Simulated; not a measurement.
# S4Bi4Cl4, PBE: a self-consistent calculation at fixed positions

Program: an electronic-structure code (development build), plane waves with its own PAW datasets. The cell is a crystal's, with a point defect. It was generated, and needn't be a real material.

## Input

Lengths are in Å, energies in eV and positions fractional. Keys for the starting density, mixing and convergence are left out.

```yaml
crystal:
  lattice:
    - [7.92675, -0.204047, 0.012362]
    - [-0.105185, 3.984738, -0.018769]
    - [0.015937, -0.046938, 10.446255]
  atoms:
    - { symbol: S, position: [0.807914, 0.197944, 0.967261] }
    - { symbol: Bi, position: [0.675087, 0.673128, 0.43385] }
    - { symbol: S, position: [0.329556, 0.27219, 0.531633] }
    - { symbol: S, position: [0.187953, 0.696538, 0.042883] }
    - { symbol: S, position: [0.123472, 0.302931, 0.848976] }
    - { symbol: Bi, position: [0.359322, 0.657173, 0.382857] }
    - { symbol: Bi, position: [0.631316, 0.277845, 0.65649] }
    - { symbol: Bi, position: [0.857083, 0.766342, 0.149783] }
    - { symbol: Cl, position: [0.527904, 0.267979, 0.202611] }
    - { symbol: Cl, position: [0.011174, 0.762046, 0.706513] }
    - { symbol: Cl, position: [0.027335, 0.226292, 0.338119] }
    - { symbol: Cl, position: [0.487572, 0.736831, 0.801196] }
kpoints:
  mp_grid: { grid: [3, 5, 2], shift: [0.0, 0.5, 0.5] }
magnetization:
  spin_polarized: false
scf:
  occupations: { method: fermi_dirac }
  lower_state_search: "off"
hamiltonian:
  pseudopotentials: { kind: paw }
  xc: pbe
basis:
  ecutwfc: 420
```

## Result

- Free energy: -57510.7769 eV per cell, -4792.5647 eV per atom (its zero depends on the PAW datasets)
- Energy extrapolated to zero smearing: -57510.6565 eV per cell
- Valence electrons: 112
- k-points at the start of the run: 15
- Spin: not polarised

Electrons near each atom are the smooth valence density's integral over a sphere (radii in Å: S 1.32, Bi 1.40, Cl 1.28). The spheres may overlap, only waves up to 11 Å⁻¹ are summed, and the values aren't ionic charges.

| Atom | Electrons |
|---|---|
| S 1 | 5.06 |
| Bi 2 | 13.03 |
| S 3 | 5.50 |
| S 4 | 4.92 |
| S 5 | 4.76 |
| Bi 6 | 13.11 |
| Bi 7 | 12.70 |
| Bi 8 | 12.58 |
| Cl 9 | 6.16 |
| Cl 10 | 6.06 |
| Cl 11 | 6.15 |
| Cl 12 | 6.16 |

Long-wave Fourier components of the smooth valence density, as the integral over the cell of the density times exp(-iG·r), in electrons:

| h k l | d, Å | Re | Im |
|---|---|---|---|
| 0 0 1 | 10.446 | -15.3 | -8.76 |
| 1 0 0 | 7.919 | -10.2 | 12.6 |
| 1 0 1 | 6.319 | 20.7 | -2.07 |
| 1 0 -1 | 6.302 | 19.2 | 3.57 |
| 0 0 2 | 5.223 | -4.37 | 2.83 |
| 1 0 2 | 4.365 | 13.5 | -6.84 |
| 1 0 -2 | 4.354 | -16.8 | 3.38 |
| 0 1 0 | 3.981 | -12.5 | 10.3 |
| 2 0 0 | 3.959 | 0.10 | -2.29 |
| 0 1 -1 | 3.731 | -3.71 | -2.92 |
| 0 1 1 | 3.708 | 20.9 | 2.36 |
| 2 0 1 | 3.706 | 18.5 | 11.9 |
| 2 0 -1 | 3.699 | -14.7 | 1.61 |
| 1 -1 0 | 3.633 | 8.71 | -0.12 |

This state isn't known to be the ground state.
